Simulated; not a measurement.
# CoGa5U, PBE: a self-consistent calculation at fixed positions

Program: an electronic-structure code (development build), plane waves with its own PAW datasets. The cell matches entry 1524451 of the Crystallography Open Database, at 1.016 times its volume per atom.

## Input

Lengths are in Å, energies in eV and positions fractional. Keys for the starting density, mixing and convergence are left out.

```yaml
crystal:
  lattice:
    - [4.25798185, 0.0, 0.0]
    - [0.0, 4.25798185, 0.0]
    - [0.0, 0.0, 6.76319151]
  atoms:
    - { symbol: Co, position: [0.0, 0.0, 0.5], spin: 1.88 }
    - { symbol: Ga, position: [0.5, 0.5, 0.0], spin: 1.88 }
    - { symbol: U, position: [0.0, 0.0, 0.0], spin: 1.88 }
    - { symbol: Ga, position: [0.0, 0.5, 0.3082], spin: 1.88 }
    - { symbol: Ga, position: [0.5, 0.0, 0.3082], spin: 1.88 }
    - { symbol: Ga, position: [0.0, 0.5, 0.6918], spin: 1.88 }
    - { symbol: Ga, position: [0.5, 0.0, 0.6918], spin: 1.88 }
kpoints:
  mp_grid: { grid: [4, 4, 3], shift: [0.0, 0.0, 0.5] }
magnetization:
  spin_polarized: true
scf:
  occupations: { method: fermi_dirac }
  lower_state_search: "off"
hamiltonian:
  pseudopotentials: { kind: paw }
  xc: pbe
basis:
  ecutwfc: 420
```

## Result

- Free energy: -38134.1477 eV per cell, -5447.7354 eV per atom (its zero depends on the PAW datasets)
- Valence electrons: 96
- Spin: collinear
- Total spin moment of the cell: about 0.9 μB

Electrons near each atom are the smooth valence density's integral over a sphere (radii in Å: Co 1.39, Ga 1.40, U 1.40). The spheres may overlap, only waves up to 11 Å⁻¹ are summed, and the values aren't ionic charges. The spin moments are the program's own, from other spheres that don't overlap.

| Atom | Electrons | Spin moment, μB |
|---|---|---|
| Co 1 | 16.95 | -0.16 |
| Ga 2 | 12.05 | 0.00 |
| U 3 | 10.93 | 1.00 |
| Ga 4 | 12.18 | 0.00 |
| Ga 5 | 12.18 | 0.00 |
| Ga 6 | 12.18 | 0.00 |
| Ga 7 | 12.18 | 0.00 |

Long-wave Fourier components of the smooth valence density, as the integral over the cell of the density times exp(-iG·r), in electrons:

| h k l | d, Å | Re | Im |
|---|---|---|---|
| 0 0 1 | 6.763 | -9.59 | 0.00 |
| 0 1 0 | 4.258 | 12.5 | 0.00 |
| 1 0 0 | 4.258 | 12.5 | 0.00 |
| 0 1 1 | 3.603 | -16.7 | 0.00 |
| 0 1 -1 | 3.603 | -16.7 | 0.00 |
| 1 0 1 | 3.603 | -16.7 | 0.00 |
| 1 0 -1 | 3.603 | -16.7 | 0.00 |
| 0 0 2 | 3.382 | 0.88 | 0.00 |
| 1 1 0 | 3.011 | -9.32 | 0.00 |
| 1 -1 0 | 3.011 | -9.32 | 0.00 |
| 1 1 1 | 2.751 | 13.5 | 0.00 |
| 1 1 -1 | 2.751 | 13.5 | 0.00 |
| 1 -1 1 | 2.751 | 13.5 | 0.00 |
| 1 -1 -1 | 2.751 | 13.5 | 0.00 |

This state isn't known to be the ground state. An open f shell has many self-consistent states, and a run often ends in a higher one.
